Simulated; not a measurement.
# Sc10Pb6, PBEsol: a self-consistent calculation at fixed positions

Program: an electronic-structure code (development build), plane waves with its own PAW datasets. The cell is a slab in vacuum. It was generated, and needn't be a real material.

## Input

Lengths are in Å, energies in eV and positions fractional. Keys for the starting density, mixing and convergence are left out.

```yaml
crystal:
  lattice:
    - [14.667171, 0.0, 0.0]
    - [0.250676, 6.227317, 0.0]
    - [0.0, 0.0, 20.56734782]
  atoms:
    - { symbol: Sc, position: [0.329165, 0.998218, 0.5302985] }
    - { symbol: Sc, position: [0.990207, 0.48225, 0.54193714] }
    - { symbol: Sc, position: [0.984734, 0.986898, 0.53107326] }
    - { symbol: Sc, position: [0.328618, 0.466193, 0.53800732] }
    - { symbol: Pb, position: [0.844762, 0.230743, 0.45542869] }
    - { symbol: Pb, position: [0.150306, 0.753176, 0.5848019] }
    - { symbol: Pb, position: [0.463552, 0.279559, 0.45919871] }
    - { symbol: Pb, position: [0.973809, 0.749748, 0.41327643] }
    - { symbol: Pb, position: [0.152787, 0.247658, 0.49698122] }
    - { symbol: Pb, position: [0.358291, 0.770484, 0.41492278] }
    - { symbol: Sc, position: [0.542538, 0.248921, 0.58672357] }
    - { symbol: Sc, position: [0.163416, 0.768346, 0.42735347] }
    - { symbol: Sc, position: [0.764754, 0.280752, 0.58582361] }
    - { symbol: Sc, position: [0.782451, 0.722442, 0.48764887] }
    - { symbol: Sc, position: [0.641461, 0.255273, 0.4333599] }
    - { symbol: Sc, position: [0.534307, 0.755976, 0.48039798] }
kpoints:
  mp_grid: { grid: [2, 3, 1], shift: [0.5, 0.5, 0.0] }
magnetization:
  spin_polarized: false
scf:
  occupations: { method: fermi_dirac }
  lower_state_search: "off"
hamiltonian:
  pseudopotentials: { kind: paw }
  xc: pbesol
efield:
  axis: 3
  dipole_correction: true
basis:
  ecutwfc: 420
```

## Result

- Free energy: -91632.9698 eV per cell, -5727.0606 eV per atom (its zero depends on the PAW datasets)
- Energy extrapolated to zero smearing: -91632.4781 eV per cell
- Valence electrons: 194
- k-points at the start of the run: 3
- Spin: not polarised

Electrons near each atom are the smooth valence density's integral over a sphere (radii in Å: Sc 1.40, Pb 1.40). The spheres may overlap, only waves up to 11 Å⁻¹ are summed, and the values aren't ionic charges.

| Atom | Electrons |
|---|---|
| Sc 1 | 9.49 |
| Sc 2 | 9.43 |
| Sc 3 | 9.50 |
| Sc 4 | 9.47 |
| Pb 5 | 12.14 |
| Pb 6 | 12.08 |
| Pb 7 | 12.29 |
| Pb 8 | 12.14 |
| Pb 9 | 12.14 |
| Pb 10 | 12.18 |
| Sc 11 | 9.33 |
| Sc 12 | 9.40 |
| Sc 13 | 9.32 |
| Sc 14 | 9.25 |
| Sc 15 | 9.41 |
| Sc 16 | 9.30 |

Long-wave Fourier components of the smooth valence density, as its integral over the cell times exp(-iG·r), in electrons:

| h k l | d, Å | Re | Im |
|---|---|---|---|
| 0 0 1 | 20.567 | -178 | -5.43 |
| 1 0 0 | 14.655 | 7.43 | -14.2 |
| 1 0 1 | 11.935 | -5.96 | 14.8 |
| 1 0 -1 | 11.935 | -7.36 | 11.1 |
| 0 0 2 | 10.284 | 135 | 9.70 |
| 1 0 2 | 8.418 | 2.09 | -13.9 |
| 1 0 -2 | 8.418 | 7.27 | -5.41 |
| 2 0 0 | 7.328 | 8.47 | 7.86 |
| 2 0 1 | 6.903 | 0.67 | -12.4 |
| 2 0 -1 | 6.903 | -16.3 | -3.68 |
| 0 0 3 | 6.856 | -80.5 | -11.9 |
| 0 1 0 | 6.227 | -0.82 | -1.69 |
| 1 0 3 | 6.210 | 3.82 | 13.0 |
| 1 0 -3 | 6.210 | -8.49 | -1.78 |

This state isn't known to be the ground state.
